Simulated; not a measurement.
# Dy4P4O16, PBE +U: a self-consistent calculation at fixed positions

Program: an electronic-structure code (development build), plane waves with its own PAW datasets. The cell is a slab in vacuum. It was generated, and needn't be a real material.

## Input

Lengths are in Å, energies in eV and positions fractional. Keys for the starting density, mixing and convergence are left out.

```yaml
crystal:
  lattice:
    - [5.863108, 0.0, 0.0]
    - [-2.786742, -5.228765, 0.0]
    - [0.0, 0.0, 24.830162]
  atoms:
    - { symbol: Dy, position: [0.701303, 0.569934, 0.182242], spin: 5.0 }
    - { symbol: Dy, position: [0.223468, 0.048882, 0.377097], spin: -5.0 }
    - { symbol: Dy, position: [0.675445, 0.062621, 0.079802], spin: 5.0 }
    - { symbol: Dy, position: [0.202924, 0.569044, 0.277897], spin: 5.0 }
    - { symbol: P, position: [0.174741, 0.569834, 0.082741] }
    - { symbol: P, position: [0.69306, 0.057965, 0.276378] }
    - { symbol: P, position: [0.197357, 0.070072, 0.18037] }
    - { symbol: P, position: [0.715748, 0.553144, 0.374778] }
    - { symbol: O, position: [0.111224, 0.3423, 0.045504] }
    - { symbol: O, position: [0.617476, 0.803061, 0.241522] }
    - { symbol: O, position: [0.605492, 0.348628, 0.016869] }
    - { symbol: O, position: [0.126671, 0.819238, 0.214045] }
    - { symbol: O, position: [0.952944, 0.511466, 0.115505] }
    - { symbol: O, position: [0.454802, 0.996046, 0.311688] }
    - { symbol: O, position: [0.940767, 0.996265, 0.147143] }
    - { symbol: O, position: [0.457578, 0.478097, 0.341627] }
    - { symbol: O, position: [0.734124, 0.817693, 0.019335] }
    - { symbol: O, position: [0.261252, 0.307839, 0.213738] }
    - { symbol: O, position: [0.418623, 0.647452, 0.115489] }
    - { symbol: O, position: [0.952621, 0.134365, 0.312794] }
    - { symbol: O, position: [0.430959, 0.134767, 0.143619] }
    - { symbol: O, position: [0.951423, 0.625606, 0.342547] }
    - { symbol: O, position: [0.245468, 0.830267, 0.047456] }
    - { symbol: O, position: [0.761598, 0.323493, 0.245197] }
kpoints:
  mp_grid: { grid: [4, 4, 1], shift: [0.0, 0.0, 0.0] }
magnetization:
  spin_polarized: true
scf:
  occupations: { method: fermi_dirac, width: 0.064 }
hamiltonian:
  pseudopotentials: { kind: paw }
  xc: pbe
  hubbard:
    sites: [{ species: Dy, l: f, u_eff: 5.29 }]
    projectors: all-electron-ortho-atomic
basis:
  ecutwfc: 420
```

## Result

- Free energy: -54534.0388 eV per cell, -2272.2516 eV per atom (its zero depends on the PAW datasets)
- Energy extrapolated to zero smearing: -54533.9872 eV per cell
- Valence electrons: 196
- k-points at the start of the run: 10
- Spin: collinear
- Total spin moment of the cell: about 6.1 μB

Electrons near each atom are the smooth valence density's integral over a sphere (radii in Å: Dy 1.40, P 1.39, O 0.95). The spheres may overlap, only waves up to 11 Å⁻¹ are summed, and the values aren't ionic charges. The spin moments are the program's own, from other spheres that don't overlap.

| Atom | Electrons | Spin moment, μB |
|---|---|---|
| Dy 1 | 17.73 | 4.91 |
| Dy 2 | 17.90 | -4.20 |
| Dy 3 | 17.75 | 4.91 |
| Dy 4 | 17.72 | 4.92 |
| P 5 | 10.12 | 0.00 |
| P 6 | 8.53 | 0.00 |
| P 7 | 9.47 | 0.00 |
| P 8 | 7.05 | -0.05 |
| O 9 | 5.81 | -0.15 |
| O 10 | 5.86 | 0.00 |
| O 11 | 5.13 | -1.55 |
| O 12 | 5.89 | 0.00 |
| O 13 | 6.03 | -0.03 |
| O 14 | 5.93 | 0.00 |
| O 15 | 5.86 | -0.01 |
| O 16 | 5.83 | -0.06 |
| O 17 | 5.22 | -1.32 |
| O 18 | 5.94 | 0.00 |
| O 19 | 5.93 | -0.04 |
| O 20 | 5.79 | 0.00 |
| O 21 | 5.91 | -0.01 |
| O 22 | 5.97 | -0.06 |
| O 23 | 5.67 | -0.29 |
| O 24 | 5.83 | 0.00 |

Long-wave Fourier components of the smooth valence density, as its integral over the cell times exp(-iG·r), in electrons:

| h k l | d, Å | Re | Im |
|---|---|---|---|
| 0 0 1 | 24.830 | 41.9 | -143 |
| 0 0 2 | 12.415 | -40.7 | -25.5 |
| 0 0 3 | 8.277 | 21.0 | -16.7 |
| 0 0 4 | 6.207 | -13.1 | -32.0 |
| 0 1 0 | 5.229 | -0.50 | 3.41 |
| 1 0 0 | 5.174 | -4.19 | -2.91 |
| 0 1 1 | 5.117 | 3.52 | 7.78 |
| 0 1 -1 | 5.117 | -6.52 | -4.82 |
| 1 0 1 | 5.065 | -15.1 | 24.0 |
| 1 0 -1 | 5.065 | -1.70 | 23.0 |
| 1 -1 0 | 5.053 | -5.28 | -5.75 |
| 0 0 5 | 4.966 | -1.22 | -1.17 |
| 1 -1 1 | 4.952 | -17.4 | 17.7 |
| 1 -1 -1 | 4.952 | -6.82 | 13.6 |

This state isn't known to be the ground state. An open f shell has many self-consistent states, and a run often ends in a higher one.
